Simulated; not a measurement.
# Al8Nd2Ni2, a composed functional: a self-consistent calculation at fixed positions

Program: an electronic-structure code (development build), plane waves with its own PAW datasets. The cell is a known structure type with other elements put in, at an estimated volume. It was generated, and needn't be a real material.

## Input

Lengths are in Å, energies in eV and positions fractional. Keys for the starting density, mixing and convergence are left out.

```yaml
crystal:
  lattice:
    - [4.108579, 0.0, 0.0]
    - [2.054289, -7.863534, 0.0]
    - [0.0, 0.0, -6.588407]
  atoms:
    - { symbol: Al, position: [0.314, 0.372, 0.946] }
    - { symbol: Al, position: [0.686, 0.628, 0.446] }
    - { symbol: Al, position: [0.686, 0.628, 0.054] }
    - { symbol: Al, position: [0.314, 0.372, 0.554] }
    - { symbol: Nd, position: [0.121, 0.758, 0.75] }
    - { symbol: Nd, position: [0.879, 0.242, 0.25] }
    - { symbol: Al, position: [0.5, 0.0, 0.0] }
    - { symbol: Al, position: [0.5, 0.0, 0.5] }
    - { symbol: Al, position: [0.943, 0.114, 0.75] }
    - { symbol: Al, position: [0.057, 0.886, 0.25] }
    - { symbol: Ni, position: [0.772, 0.456, 0.75] }
    - { symbol: Ni, position: [0.228, 0.544, 0.25] }
kpoints:
  mp_grid: { grid: [5, 3, 3], shift: [0.0, 0.0, 0.5] }
magnetization:
  spin_polarized: false
scf:
  occupations: { method: fermi_dirac }
  lower_state_search: "off"
hamiltonian:
  pseudopotentials: { kind: paw }
  xc:
    exchange: { pbe: { weight: 1.0, kappa: 0.961, mu: 0.1833 } }
    correlation: { pbe: { weight: 1.0, beta: 0.0754 } }
basis:
  ecutwfc: 420
```

## Result

- Free energy: -30488.7293 eV per cell, -2540.7274 eV per atom (its zero depends on the PAW datasets)
- Energy extrapolated to zero smearing: -30488.1508 eV per cell
- Valence electrons: 88
- k-points at the start of the run: 16
- Spin: not polarised

Electrons near each atom are the smooth valence density's integral over a sphere (radii in Å: Al 1.40, Nd 1.40, Ni 1.38). The spheres may overlap, only waves up to 11 Å⁻¹ are summed, and the values aren't ionic charges.

| Atom | Electrons |
|---|---|
| Al 1 | 2.29 |
| Al 2 | 2.29 |
| Al 3 | 2.29 |
| Al 4 | 2.29 |
| Nd 5 | 11.65 |
| Nd 6 | 11.65 |
| Al 7 | 2.04 |
| Al 8 | 2.04 |
| Al 9 | 2.08 |
| Al 10 | 2.08 |
| Ni 11 | 17.87 |
| Ni 12 | 17.87 |

Long-wave Fourier components of the smooth valence density, as its integral over the cell times exp(-iG·r), in electrons:

| h k l | d, Å | Re | Im |
|---|---|---|---|
| 0 1 0 | 7.864 | -30.2 | 0.00 |
| 0 1 1 | 5.050 | -8.06 | 0.00 |
| 0 1 -1 | 5.050 | 8.06 | 0.00 |
| 1 0 0 | 3.975 | 14.9 | 0.00 |
| 1 1 0 | 3.975 | 14.9 | 0.00 |
| 0 2 0 | 3.932 | 11.1 | 0.00 |
| 1 0 1 | 3.404 | -17.8 | 0.00 |
| 1 0 -1 | 3.404 | 17.8 | 0.00 |
| 1 1 1 | 3.404 | 17.8 | 0.00 |
| 1 1 -1 | 3.404 | -17.8 | 0.00 |
| 0 2 1 | 3.376 | -16.2 | 0.00 |
| 0 2 -1 | 3.376 | 16.2 | 0.00 |
| 0 0 2 | 3.294 | -40.9 | 0.00 |
| 1 2 0 | 3.234 | -18.7 | 0.00 |

This state isn't known to be the ground state.
